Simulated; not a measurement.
# Li12P4, a composed functional: a self-consistent calculation at fixed positions

Program: an electronic-structure code (development build), plane waves with its own PAW datasets. The cell is a slab in vacuum. It was generated, and needn't be a real material.

## Input

Lengths are in Å, energies in eV and positions fractional. Keys for the starting density, mixing and convergence are left out.

```yaml
crystal:
  lattice:
    - [4.268987, 0.0, 0.0]
    - [2.136287, -3.701612, 0.0]
    - [0.0, 0.0, 30.99869639]
  atoms:
    - { symbol: Li, position: [0.049687, 0.953428, 0.47788251] }
    - { symbol: Li, position: [0.006523, 0.036833, 0.72579492] }
    - { symbol: Li, position: [0.044639, 0.017265, 0.35679062] }
    - { symbol: Li, position: [0.995743, 0.038169, 0.59760419] }
    - { symbol: Li, position: [0.706757, 0.641836, 0.31195286] }
    - { symbol: Li, position: [0.758965, 0.603503, 0.5582313] }
    - { symbol: Li, position: [0.333675, 0.376215, 0.43359176] }
    - { symbol: Li, position: [0.305926, 0.361406, 0.68692036] }
    - { symbol: Li, position: [0.687737, 0.670828, 0.39205026] }
    - { symbol: Li, position: [0.698147, 0.680415, 0.64115939] }
    - { symbol: Li, position: [0.27937, 0.422389, 0.27420508] }
    - { symbol: Li, position: [0.364994, 0.349991, 0.51541166] }
    - { symbol: P, position: [0.726239, 0.669439, 0.48108761] }
    - { symbol: P, position: [0.696824, 0.596213, 0.7252957] }
    - { symbol: P, position: [0.353725, 0.276776, 0.34656546] }
    - { symbol: P, position: [0.357788, 0.320301, 0.60308323] }
kpoints:
  mp_grid: { grid: [5, 5, 1], shift: [0.0, 0.0, 0.0] }
magnetization:
  spin_polarized: false
scf:
  occupations: { method: fermi_dirac }
  lower_state_search: "off"
hamiltonian:
  pseudopotentials: { kind: paw }
  xc: { exchange: slater, correlation: lda }
efield:
  axis: 3
  dipole_correction: true
basis:
  ecutwfc: 420
```

## Result

- Free energy: -5330.5232 eV per cell, -333.1577 eV per atom (its zero depends on the PAW datasets)
- Energy extrapolated to zero smearing: -5330.4208 eV per cell
- Valence electrons: 56
- k-points at the start of the run: 13
- Spin: not polarised

Electrons near each atom are the smooth valence density's integral over a sphere (radii in Å: Li 1.40, P 1.39). The spheres may overlap, only waves up to 11 Å⁻¹ are summed, and the values aren't ionic charges.

| Atom | Electrons |
|---|---|
| Li 1 | 2.99 |
| Li 2 | 3.00 |
| Li 3 | 3.05 |
| Li 4 | 2.95 |
| Li 5 | 2.72 |
| Li 6 | 2.82 |
| Li 7 | 2.66 |
| Li 8 | 2.75 |
| Li 9 | 2.69 |
| Li 10 | 2.74 |
| Li 11 | 2.60 |
| Li 12 | 2.78 |
| P 13 | 4.47 |
| P 14 | 4.27 |
| P 15 | 4.52 |
| P 16 | 4.43 |

Long-wave Fourier components of the smooth valence density, as its integral over the cell times exp(-iG·r), in electrons:

| h k l | d, Å | Re | Im |
|---|---|---|---|
| 0 0 1 | 30.999 | -35.6 | 2.80 |
| 0 0 2 | 15.499 | 0.20 | 0.05 |
| 0 0 3 | 10.333 | 11.2 | -2.76 |
| 0 0 4 | 7.750 | 0.13 | -0.97 |
| 0 0 5 | 6.200 | -6.87 | 4.92 |
| 0 0 6 | 5.166 | 1.49 | -0.31 |
| 0 0 7 | 4.428 | 1.30 | -8.55 |
| 0 0 8 | 3.875 | 4.11 | 10.7 |
| 0 1 0 | 3.702 | -7.65 | -1.08 |
| 1 1 0 | 3.699 | -5.89 | -0.24 |
| 1 0 0 | 3.697 | -1.86 | 0.35 |
| 0 1 1 | 3.675 | 3.92 | 0.69 |
| 0 1 -1 | 3.675 | 4.70 | -0.06 |
| 1 1 1 | 3.673 | 6.71 | 1.15 |

This state isn't known to be the ground state.
